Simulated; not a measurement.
# HgRu2Cl2, r2SCAN: a self-consistent calculation at fixed positions

Program: an electronic-structure code (development build), plane waves with its own PAW datasets. The cell is a known structure type with other elements put in, at an estimated volume. It was generated, and needn't be a real material.

## Input

Lengths are in Å, energies in eV and positions fractional. Keys for the starting density, mixing and convergence are left out.

```yaml
crystal:
  lattice:
    - [4.19897284, 4.19897284, 0.0]
    - [4.19897284, -4.19897284, 0.0]
    - [0.0, 0.0, -4.19897284]
  atoms:
    - { symbol: Hg, position: [0.0, 0.0, 0.0] }
    - { symbol: Ru, position: [0.25, 0.75, 0.0] }
    - { symbol: Ru, position: [0.75, 0.25, 0.0] }
    - { symbol: Cl, position: [0.25, 0.25, 0.5] }
    - { symbol: Cl, position: [0.75, 0.75, 0.5] }
kpoints:
  mp_grid: { grid: [3, 3, 4], shift: [0.5, 0.5, 0.0] }
magnetization:
  spin_polarized: false
scf:
  occupations: { method: methfessel_paxton, width: 0.0312 }
  lower_state_search: "off"
hamiltonian:
  pseudopotentials: { kind: paw }
  xc: r2scan
basis:
  ecutwfc: 500
```

## Result

- Free energy: -27762.9085 eV per cell, -5552.5817 eV per atom (its zero depends on the PAW datasets)
- Energy extrapolated to zero smearing: -27762.9079 eV per cell
- Valence electrons: 66
- k-points at the start of the run: 12
- Spin: not polarised

Electrons near each atom are the smooth valence density's integral over a sphere (radii in Å: Hg 1.40, Ru 1.40, Cl 1.28). The spheres may overlap, only waves up to 11 Å⁻¹ are summed, and the values aren't ionic charges.

| Atom | Electrons |
|---|---|
| Hg 1 | 19.55 |
| Ru 2 | 15.10 |
| Ru 3 | 15.10 |
| Cl 4 | 6.09 |
| Cl 5 | 6.09 |

Long-wave Fourier components of the smooth valence density, as its integral over the cell times exp(-iG·r), in electrons:

| h k l | d, Å | Re | Im |
|---|---|---|---|
| 0 1 0 | 5.938 | 17.5 | 0.00 |
| 1 0 0 | 5.938 | 17.5 | 0.00 |
| 0 0 1 | 4.199 | 29.5 | 0.00 |
| 1 1 0 | 4.199 | 29.5 | 0.00 |
| 1 -1 0 | 4.199 | 1.10 | 0.00 |
| 0 1 1 | 3.428 | 13.9 | 0.00 |
| 0 1 -1 | 3.428 | 13.9 | 0.00 |
| 1 0 1 | 3.428 | 13.9 | 0.00 |
| 1 0 -1 | 3.428 | 13.9 | 0.00 |
| 0 2 0 | 2.969 | -13.8 | 0.00 |
| 1 1 1 | 2.969 | 38.4 | 0.00 |
| 1 1 -1 | 2.969 | 38.4 | 0.00 |
| 1 -1 1 | 2.969 | -13.8 | 0.00 |
| 1 -1 -1 | 2.969 | -13.8 | 0.00 |

This state isn't known to be the ground state.
